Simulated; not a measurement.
# Cl2O2Gd2, a composed functional: a self-consistent calculation at fixed positions

Program: an electronic-structure code (development build), plane waves with its own PAW datasets. The cell is a known structure type with other elements put in, at an estimated volume. It was generated, and needn't be a real material.

## Input

Lengths are in Å, energies in eV and positions fractional. Keys for the starting density, mixing and convergence are left out.

```yaml
crystal:
  lattice:
    - [4.075365, 0.0, 0.0]
    - [0.0, 4.075365, 0.0]
    - [0.0, 0.0, 6.907744]
  atoms:
    - { symbol: Cl, position: [0.0, 0.5, 0.635] }
    - { symbol: Cl, position: [0.5, 0.0, 0.365] }
    - { symbol: O, position: [0.0, 0.0, 0.0] }
    - { symbol: O, position: [0.5, 0.5, 0.0] }
    - { symbol: Gd, position: [0.0, 0.5, 0.18], spin: 7.0 }
    - { symbol: Gd, position: [0.5, 0.0, 0.82], spin: -7.0 }
kpoints:
  mp_grid: { grid: [3, 3, 2], shift: [0, 0, 0] }
magnetization:
  spin_polarized: true
scf:
  occupations: { method: fermi_dirac }
hamiltonian:
  pseudopotentials: { kind: paw }
  xc:
    exchange: pbe
    correlation: pbe
    exx: [{ coeff: 0.314, omega: 0.76 }, { coeff: 0.113 }]
basis:
  ecutwfc: 420
```

## Result

The hybrid ran on the mesh above. Its free energy and density were then corrected to a 5×5×3 mesh, by adding the change that a PBE run showed between the two meshes.

- Free energy: -21977.5386 eV per cell, -3662.9231 eV per atom (its zero depends on the PAW datasets)
- Valence electrons: 62
- k-points at the start of the run: 6
- Spin: collinear
- Total spin moment of the cell: about 0.0 μB

Electrons near each atom are the smooth valence density's integral over a sphere (radii in Å: Cl 1.28, O 0.95, Gd 1.40). The spheres may overlap, only waves up to 11 Å⁻¹ are summed, and the values aren't ionic charges. The spin moments are the program's own, from other spheres that don't overlap.

| Atom | Electrons | Spin moment, μB |
|---|---|---|
| Cl 1 | 6.25 | 0.00 |
| Cl 2 | 6.25 | 0.00 |
| O 3 | 5.71 | 0.00 |
| O 4 | 5.71 | 0.00 |
| Gd 5 | 15.52 | 6.92 |
| Gd 6 | 15.52 | -6.92 |

Long-wave Fourier components of the smooth valence density, as its integral over the cell times exp(-iG·r), in electrons:

| h k l | d, Å | Re | Im |
|---|---|---|---|
| 0 0 1 | 6.908 | 16.9 | 0.00 |
| 0 1 1 | 3.510 | 0.00 | 14.6 |
| 0 1 -1 | 3.510 | 0.00 | -14.6 |
| 1 0 1 | 3.510 | 0.00 | -14.6 |
| 1 0 -1 | 3.510 | 0.00 | 14.6 |
| 0 0 2 | 3.454 | -5.67 | 0.00 |
| 1 1 0 | 2.882 | -17.7 | 0.00 |
| 1 -1 0 | 2.882 | -17.7 | 0.00 |
| 1 1 1 | 2.660 | 4.38 | 0.00 |
| 1 1 -1 | 2.660 | 4.38 | 0.00 |
| 1 -1 1 | 2.660 | 4.38 | 0.00 |
| 1 -1 -1 | 2.660 | 4.38 | 0.00 |
| 0 1 2 | 2.635 | 0.00 | 19.9 |
| 0 1 -2 | 2.635 | 0.00 | -19.9 |

This state isn't known to be the ground state.
